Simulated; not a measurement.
# S4IrHgCu2, PBE: a self-consistent calculation at fixed positions

Program: an electronic-structure code (development build), plane waves with its own PAW datasets. The cell is a known structure type with other elements put in, at an estimated volume. It was generated, and needn't be a real material.

## Input

Lengths are in Å, energies in eV and positions fractional. Keys for the starting density, mixing and convergence are left out.

```yaml
crystal:
  lattice:
    - [0.0, 5.370636, 0.0]
    - [5.370636, 0.0, 0.0]
    - [2.685318, 2.685318, -5.159081]
  atoms:
    - { symbol: S, position: [0.4, 0.4, 0.7358] }
    - { symbol: S, position: [0.6, 0.1358, 0.2642] }
    - { symbol: S, position: [0.8642, 0.8642, 0.7358] }
    - { symbol: S, position: [0.1358, 0.6, 0.2642] }
    - { symbol: Ir, position: [0.5, 0.5, 0.0] }
    - { symbol: Hg, position: [0.0, 0.0, 0.0] }
    - { symbol: Cu, position: [0.75, 0.25, 0.5] }
    - { symbol: Cu, position: [0.25, 0.75, 0.5] }
kpoints:
  mp_grid: { grid: [4, 4, 4], shift: [0.0, 0.0, 0.0] }
magnetization:
  spin_polarized: false
scf:
  occupations: { method: fermi_dirac }
  lower_state_search: "off"
hamiltonian:
  pseudopotentials: { kind: paw }
  xc: pbe
basis:
  ecutwfc: 420
```

## Result

- Free energy: -42607.7927 eV per cell, -5325.9741 eV per atom (its zero depends on the PAW datasets)
- Energy extrapolated to zero smearing: -42607.7090 eV per cell
- Valence electrons: 99
- k-points at the start of the run: 13
- Spin: not polarised

Electrons near each atom are the smooth valence density's integral over a sphere (radii in Å: S 1.32, Ir 1.40, Hg 1.40, Cu 1.40). The spheres may overlap, only waves up to 11 Å⁻¹ are summed, and the values aren't ionic charges.

| Atom | Electrons |
|---|---|
| S 1 | 5.62 |
| S 2 | 5.62 |
| S 3 | 5.62 |
| S 4 | 5.62 |
| Ir 5 | 16.39 |
| Hg 6 | 18.84 |
| Cu 7 | 18.86 |
| Cu 8 | 18.86 |

Long-wave Fourier components of the smooth valence density, as its integral over the cell times exp(-iG·r), in electrons:

| h k l | d, Å | Re | Im |
|---|---|---|---|
| 0 0 1 | 5.159 | -5.23 | 0.00 |
| 0 1 0 | 4.764 | 1.49 | 0.00 |
| 0 1 1 | 4.764 | 1.49 | 0.00 |
| 1 0 0 | 4.764 | 1.49 | 0.00 |
| 1 0 1 | 4.764 | 1.49 | 0.00 |
| 1 1 1 | 3.798 | -5.07 | 0.00 |
| 1 -1 0 | 3.798 | -5.07 | 0.00 |
| 1 1 0 | 3.058 | 52.1 | 10.5 |
| 1 1 2 | 3.058 | 52.1 | -10.5 |
| 1 -1 1 | 3.058 | 52.1 | 10.5 |
| 1 -1 -1 | 3.058 | 52.1 | -10.5 |
| 0 1 2 | 2.896 | 3.44 | 0.00 |
| 0 1 -1 | 2.896 | 3.44 | 0.00 |
| 1 0 2 | 2.896 | 3.44 | 0.00 |

This state isn't known to be the ground state.
